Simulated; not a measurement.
# Se4TiZr, HSE06: a self-consistent calculation at fixed positions

Program: an electronic-structure code (development build), plane waves with its own PAW datasets. The cell is strained, with displaced atoms. It was generated, and needn't be a real material.

## Input

Lengths are in Å, energies in eV and positions fractional. Keys for the starting density, mixing and convergence are left out.

```yaml
crystal:
  lattice:
    - [6.004265, 0.024161, -0.016442]
    - [0.014532, 3.653087, -0.011451]
    - [-0.016712, -0.019351, 6.154218]
  atoms:
    - { symbol: Se, position: [0.247475, 0.003748, 0.337739] }
    - { symbol: Se, position: [0.754261, 0.997669, 0.667091] }
    - { symbol: Ti, position: [0.000122, 0.993958, 0.993309], spin: 1.0 }
    - { symbol: Se, position: [0.256709, 0.506274, 0.830295] }
    - { symbol: Se, position: [0.753133, 0.514406, 0.158214] }
    - { symbol: Zr, position: [0.005434, 0.497581, 0.498628] }
kpoints:
  mp_grid: { grid: [2, 3, 2], shift: [0, 0, 0] }
magnetization:
  spin_polarized: true
scf:
  occupations: { method: methfessel_paxton, width: 0.1441 }
hamiltonian:
  pseudopotentials: { kind: paw }
  xc: hse06
basis:
  ecutwfc: 420
```

## Result

The hybrid ran on the mesh above. Its free energy and density were then corrected to a 3×5×3 mesh, by adding the change that a PBE run showed between the two meshes.

- Free energy: -28574.8719 eV per cell, -4762.4786 eV per atom (its zero depends on the PAW datasets)
- Valence electrons: 88
- k-points at the start of the run: 8
- Spin: collinear, with every site's spin moment under 0.01 μB

Electrons near each atom are the smooth valence density's integral over a sphere (radii in Å: Se 1.40, Ti 1.40, Zr 1.40). The spheres may overlap, only waves up to 11 Å⁻¹ are summed, and the values aren't ionic charges.

| Atom | Electrons |
|---|---|
| Se 1 | 15.25 |
| Se 2 | 15.23 |
| Ti 3 | 10.89 |
| Se 4 | 15.15 |
| Se 5 | 15.15 |
| Zr 6 | 10.26 |

Long-wave Fourier components of the smooth valence density, as its integral over the cell times exp(-iG·r), in electrons:

| h k l | d, Å | Re | Im |
|---|---|---|---|
| 0 0 1 | 6.154 | 0.62 | 1.11 |
| 1 0 0 | 6.004 | 20.2 | -0.34 |
| 1 0 -1 | 4.309 | 0.55 | 1.70 |
| 1 0 1 | 4.286 | 0.34 | 1.18 |
| 0 1 0 | 3.653 | 1.12 | 1.69 |
| 0 1 -1 | 3.150 | -9.56 | 1.12 |
| 0 1 1 | 3.133 | -9.40 | 1.31 |
| 1 1 0 | 3.132 | 0.99 | 0.46 |
| 1 -1 0 | 3.110 | 3.01 | 0.03 |
| 0 0 2 | 3.077 | -7.75 | 0.29 |
| 2 0 0 | 3.002 | -30.5 | 1.17 |
| 1 1 -1 | 2.800 | 47.5 | -2.41 |
| 1 1 1 | 2.782 | -23.8 | 2.02 |
| 1 -1 1 | 2.778 | -23.6 | -1.13 |

This state isn't known to be the ground state.
